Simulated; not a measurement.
# HfHg, HSE06: a self-consistent calculation at fixed positions

Program: an electronic-structure code (development build), plane waves with its own PAW datasets. The cell is a known structure type with other elements put in, at an estimated volume. It was generated, and needn't be a real material.

## Input

Lengths are in Å, energies in eV and positions fractional. Keys for the starting density, mixing and convergence are left out.

```yaml
crystal:
  lattice:
    - [3.540668, 0.0, 0.0]
    - [0.0, 3.540668, 0.0]
    - [0.0, 0.0, 3.540668]
  atoms:
    - { symbol: Hf, position: [0.5, 0.5, 0.5] }
    - { symbol: Hg, position: [0.0, 0.0, 0.0] }
kpoints:
  mp_grid: { grid: [3, 3, 3], shift: [0, 0, 0] }
magnetization:
  spin_polarized: false
scf:
  occupations: { method: fermi_dirac }
hamiltonian:
  pseudopotentials: { kind: paw }
  xc: hse06
basis:
  ecutwfc: 420
```

## Result

The hybrid ran on the mesh above. Its free energy and density were then corrected to a 5×5×5 mesh, by adding the change that a PBE run showed between the two meshes.

- Free energy: -29538.4495 eV per cell, -14769.2247 eV per atom (its zero depends on the PAW datasets)
- Valence electrons: 46
- k-points at the start of the run: 4
- Spin: not polarised

Electrons near each atom are the smooth valence density's integral over a sphere (radii in Å: Hf 1.40, Hg 1.40). The spheres may overlap, only waves up to 11 Å⁻¹ are summed, and the values aren't ionic charges.

| Atom | Electrons |
|---|---|
| Hf 1 | 23.71 |
| Hg 2 | 18.76 |

Long-wave Fourier components of the smooth valence density, as its integral over the cell times exp(-iG·r), in electrons:

| h k l | d, Å | Re | Im |
|---|---|---|---|
| 0 0 1 | 3.541 | -4.91 | 0.00 |
| 0 1 0 | 3.541 | -4.91 | 0.00 |
| 1 0 0 | 3.541 | -4.91 | 0.00 |
| 0 1 1 | 2.504 | 25.5 | 0.00 |
| 0 1 -1 | 2.504 | 25.5 | 0.00 |
| 1 0 1 | 2.504 | 25.5 | 0.00 |
| 1 0 -1 | 2.504 | 25.5 | 0.00 |
| 1 1 0 | 2.504 | 25.5 | 0.00 |
| 1 -1 0 | 2.504 | 25.5 | 0.00 |
| 1 1 1 | 2.044 | -4.50 | 0.00 |
| 1 1 -1 | 2.044 | -4.50 | 0.00 |
| 1 -1 1 | 2.044 | -4.50 | 0.00 |
| 1 -1 -1 | 2.044 | -4.50 | 0.00 |
| 0 0 2 | 1.770 | 16.7 | 0.00 |

This state isn't known to be the ground state.
